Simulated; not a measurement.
# SnSe, r2SCAN: a self-consistent calculation at fixed positions

Program: an electronic-structure code (development build), plane waves with its own PAW datasets. The cell is a known structure type with other elements put in, at an estimated volume. It was generated, and needn't be a real material.

## Input

Lengths are in Å, energies in eV and positions fractional. Keys for the starting density, mixing and convergence are left out.

```yaml
crystal:
  lattice:
    - [0.0, 3.019882, 3.019882]
    - [3.019882, 0.0, 3.019882]
    - [3.019882, 3.019882, 0.0]
  atoms:
    - { symbol: Sn, position: [0.0, 0.0, 0.0] }
    - { symbol: Se, position: [0.5, 0.5, 0.5] }
kpoints:
  mp_grid: { grid: [5, 5, 5], shift: [0.0, 0.0, 0.0] }
magnetization:
  spin_polarized: false
scf:
  occupations: { method: gaussian, width: 0.0773 }
  lower_state_search: "off"
hamiltonian:
  pseudopotentials: { kind: paw }
  xc: r2scan
basis:
  ecutwfc: 500
```

## Result

- Free energy: -11517.6076 eV per cell, -5758.8038 eV per atom (its zero depends on the PAW datasets)
- Energy extrapolated to zero smearing: -11517.6076 eV per cell
- Valence electrons: 30
- k-points at the start of the run: 10
- Spin: not polarised

Electrons near each atom are the smooth valence density's integral over a sphere (radii in Å: Sn 1.40, Se 1.40). The spheres may overlap, only waves up to 11 Å⁻¹ are summed, and the values aren't ionic charges.

| Atom | Electrons |
|---|---|
| Sn 1 | 11.98 |
| Se 2 | 14.98 |

Long-wave Fourier components of the smooth valence density, as its integral over the cell times exp(-iG·r), in electrons:

| h k l | d, Å | Re | Im |
|---|---|---|---|
| 0 0 1 | 3.487 | -2.84 | 0.00 |
| 0 1 0 | 3.487 | -2.84 | 0.00 |
| 1 0 0 | 3.487 | -2.84 | 0.00 |
| 1 1 1 | 3.487 | -2.84 | 0.00 |
| 0 1 1 | 3.020 | 19.1 | 0.00 |
| 1 0 1 | 3.020 | 19.1 | 0.00 |
| 1 1 0 | 3.020 | 19.1 | 0.00 |
| 0 1 -1 | 2.135 | 14.0 | 0.00 |
| 1 0 -1 | 2.135 | 14.0 | 0.00 |
| 1 1 2 | 2.135 | 14.0 | 0.00 |
| 1 2 1 | 2.135 | 14.0 | 0.00 |
| 1 -1 0 | 2.135 | 14.0 | 0.00 |
| 2 1 1 | 2.135 | 14.0 | 0.00 |
| 0 1 2 | 1.821 | -2.40 | 0.00 |

This state isn't known to be the ground state.
